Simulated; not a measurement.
# CdP, PBE with spin-orbit coupling: a self-consistent calculation at fixed positions

Program: an electronic-structure code (development build), plane waves with its own PAW datasets. The cell is a known structure type with other elements put in, at an estimated volume. It was generated, and needn't be a real material.

## Input

Lengths are in Å, energies in eV and positions fractional. Keys for the starting density, mixing and convergence are left out.

```yaml
crystal:
  lattice:
    - [0.0, 2.766561, 2.766561]
    - [2.766561, 0.0, 2.766561]
    - [2.766561, 2.766561, 0.0]
  atoms:
    - { symbol: Cd, position: [0.0, 0.0, 0.0] }
    - { symbol: P, position: [0.5, 0.5, 0.5] }
kpoints:
  mp_grid: { grid: [6, 6, 6], shift: [0.0, 0.0, 0.0] }
magnetization:
  noncollinear: true
  spin_orbit: true
scf:
  occupations: { method: fermi_dirac, width: 0.0239 }
hamiltonian:
  pseudopotentials: { kind: paw_fr }
  xc: pbe
basis:
  ecutwfc: 420
```

## Result

- Free energy: -9012.3545 eV per cell, -4506.1772 eV per atom (its zero depends on the PAW datasets)
- Energy extrapolated to zero smearing: -9012.3527 eV per cell
- Valence electrons: 25
- k-points at the start of the run: 16
- Spin: spinor wavefunctions, with every site's spin moment under 0.01 μB

Electrons near each atom are the smooth valence density's integral over a sphere (radii in Å: Cd 1.40, P 1.39). The spheres may overlap, only waves up to 11 Å⁻¹ are summed, and the values aren't ionic charges.

| Atom | Electrons |
|---|---|
| Cd 1 | 18.71 |
| P 2 | 4.26 |

Long-wave Fourier components of the smooth valence density, as its integral over the cell times exp(-iG·r), in electrons:

| h k l | d, Å | Re | Im |
|---|---|---|---|
| 0 0 1 | 3.195 | 12.0 | 0.00 |
| 0 1 0 | 3.195 | 12.0 | 0.00 |
| 1 0 0 | 3.195 | 12.0 | 0.00 |
| 1 1 1 | 3.195 | 12.0 | 0.00 |
| 0 1 1 | 2.767 | 14.1 | 0.00 |
| 1 0 1 | 2.767 | 14.1 | 0.00 |
| 1 1 0 | 2.767 | 14.1 | 0.00 |
| 0 1 -1 | 1.956 | 9.23 | 0.00 |
| 1 0 -1 | 1.956 | 9.23 | 0.00 |
| 1 1 2 | 1.956 | 9.23 | 0.00 |
| 1 2 1 | 1.956 | 9.23 | 0.00 |
| 1 -1 0 | 1.956 | 9.23 | 0.00 |
| 2 1 1 | 1.956 | 9.23 | 0.00 |
| 0 1 2 | 1.668 | 7.21 | 0.00 |

This state isn't known to be the ground state.
